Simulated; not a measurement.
# Se4TiCa, PBE: a self-consistent calculation at fixed positions

Program: an electronic-structure code (development build), plane waves with its own PAW datasets. The cell is a known structure type with other elements put in, at an estimated volume. It was generated, and needn't be a real material.

## Input

Lengths are in Å, energies in eV and positions fractional. Keys for the starting density, mixing and convergence are left out.

```yaml
crystal:
  lattice:
    - [6.209168, 0.0, 0.0]
    - [0.0, 3.734662, 0.0]
    - [0.0, 0.0, 6.310957]
  atoms:
    - { symbol: Se, position: [0.25, 0.0, 0.33] }
    - { symbol: Se, position: [0.75, 0.0, 0.67] }
    - { symbol: Ti, position: [0.0, 0.0, 0.0] }
    - { symbol: Se, position: [0.25, 0.5, 0.83] }
    - { symbol: Se, position: [0.75, 0.5, 0.17] }
    - { symbol: Ca, position: [0.0, 0.5, 0.5] }
kpoints:
  mp_grid: { grid: [3, 5, 3], shift: [0.0, 0.0, 0.0] }
magnetization:
  spin_polarized: false
scf:
  occupations: { method: fermi_dirac }
  lower_state_search: "off"
hamiltonian:
  pseudopotentials: { kind: paw }
  xc: pbe
basis:
  ecutwfc: 420
```

## Result

- Free energy: -26197.2247 eV per cell, -4366.2041 eV per atom (its zero depends on the PAW datasets)
- Energy extrapolated to zero smearing: -26197.1447 eV per cell
- Valence electrons: 86
- k-points at the start of the run: 15
- Spin: not polarised

Electrons near each atom are the smooth valence density's integral over a sphere (radii in Å: Se 1.40, Ti 1.40, Ca 1.40). The spheres may overlap, only waves up to 11 Å⁻¹ are summed, and the values aren't ionic charges.

| Atom | Electrons |
|---|---|
| Se 1 | 14.98 |
| Se 2 | 14.98 |
| Ti 3 | 10.74 |
| Se 4 | 14.96 |
| Se 5 | 14.96 |
| Ca 6 | 8.94 |

Long-wave Fourier components of the smooth valence density, as its integral over the cell times exp(-iG·r), in electrons:

| h k l | d, Å | Re | Im |
|---|---|---|---|
| 0 0 1 | 6.311 | 1.90 | 0.00 |
| 1 0 0 | 6.209 | 18.8 | 0.00 |
| 1 0 1 | 4.426 | 1.68 | 0.00 |
| 1 0 -1 | 4.426 | 1.82 | 0.00 |
| 0 1 0 | 3.735 | 1.67 | 0.00 |
| 0 1 1 | 3.214 | -8.29 | 0.00 |
| 0 1 -1 | 3.214 | -8.29 | 0.00 |
| 1 1 0 | 3.200 | 1.58 | 0.00 |
| 1 -1 0 | 3.200 | 1.58 | 0.00 |
| 0 0 2 | 3.155 | -10.7 | 0.00 |
| 2 0 0 | 3.105 | -31.1 | 0.00 |
| 1 1 1 | 2.854 | -24.6 | 0.00 |
| 1 1 -1 | 2.854 | 49.1 | 0.00 |
| 1 -1 1 | 2.854 | -24.6 | 0.00 |

This state isn't known to be the ground state.
